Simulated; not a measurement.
# BePt, r2SCAN: a self-consistent calculation at fixed positions

Program: an electronic-structure code (development build), plane waves with its own PAW datasets. The cell is a known structure type with other elements put in, at an estimated volume. It was generated, and needn't be a real material.

## Input

Lengths are in Å, energies in eV and positions fractional. Keys for the starting density, mixing and convergence are left out.

```yaml
crystal:
  lattice:
    - [0.0, 2.0987, 2.0987]
    - [2.0987, 0.0, 2.0987]
    - [2.0987, 2.0987, 0.0]
  atoms:
    - { symbol: Be, position: [0.0, 0.0, 0.0] }
    - { symbol: Pt, position: [0.5, 0.5, 0.5] }
kpoints:
  mp_grid: { grid: [7, 7, 7], shift: [0.0, 0.0, 0.0] }
magnetization:
  spin_polarized: false
scf:
  occupations: { method: fermi_dirac }
  lower_state_search: "off"
hamiltonian:
  pseudopotentials: { kind: paw }
  xc: r2scan
basis:
  ecutwfc: 500
```

## Result

- Free energy: -12629.1294 eV per cell, -6314.5647 eV per atom (its zero depends on the PAW datasets)
- Energy extrapolated to zero smearing: -12629.1260 eV per cell
- Valence electrons: 20
- k-points at the start of the run: 20
- Spin: not polarised

Electrons near each atom are the smooth valence density's integral over a sphere (radii in Å: Be 1.31, Pt 1.40). The spheres may overlap, only waves up to 11 Å⁻¹ are summed, and the values aren't ionic charges.

| Atom | Electrons |
|---|---|
| Be 1 | 4.21 |
| Pt 2 | 17.80 |

Long-wave Fourier components of the smooth valence density, as its integral over the cell times exp(-iG·r), in electrons:

| h k l | d, Å | Re | Im |
|---|---|---|---|
| 0 0 1 | 2.423 | -8.28 | 0.00 |
| 0 1 0 | 2.423 | -8.28 | 0.00 |
| 1 0 0 | 2.423 | -8.28 | 0.00 |
| 1 1 1 | 2.423 | -8.28 | 0.00 |
| 0 1 1 | 2.099 | 7.07 | 0.00 |
| 1 0 1 | 2.099 | 7.07 | 0.00 |
| 1 1 0 | 2.099 | 7.07 | 0.00 |
| 0 1 -1 | 1.484 | 3.16 | 0.00 |
| 1 0 -1 | 1.484 | 3.16 | 0.00 |
| 1 1 2 | 1.484 | 3.16 | 0.00 |
| 1 2 1 | 1.484 | 3.16 | 0.00 |
| 1 -1 0 | 1.484 | 3.16 | 0.00 |
| 2 1 1 | 1.484 | 3.16 | 0.00 |
| 0 1 2 | 1.266 | -1.93 | 0.00 |

This state isn't known to be the ground state.
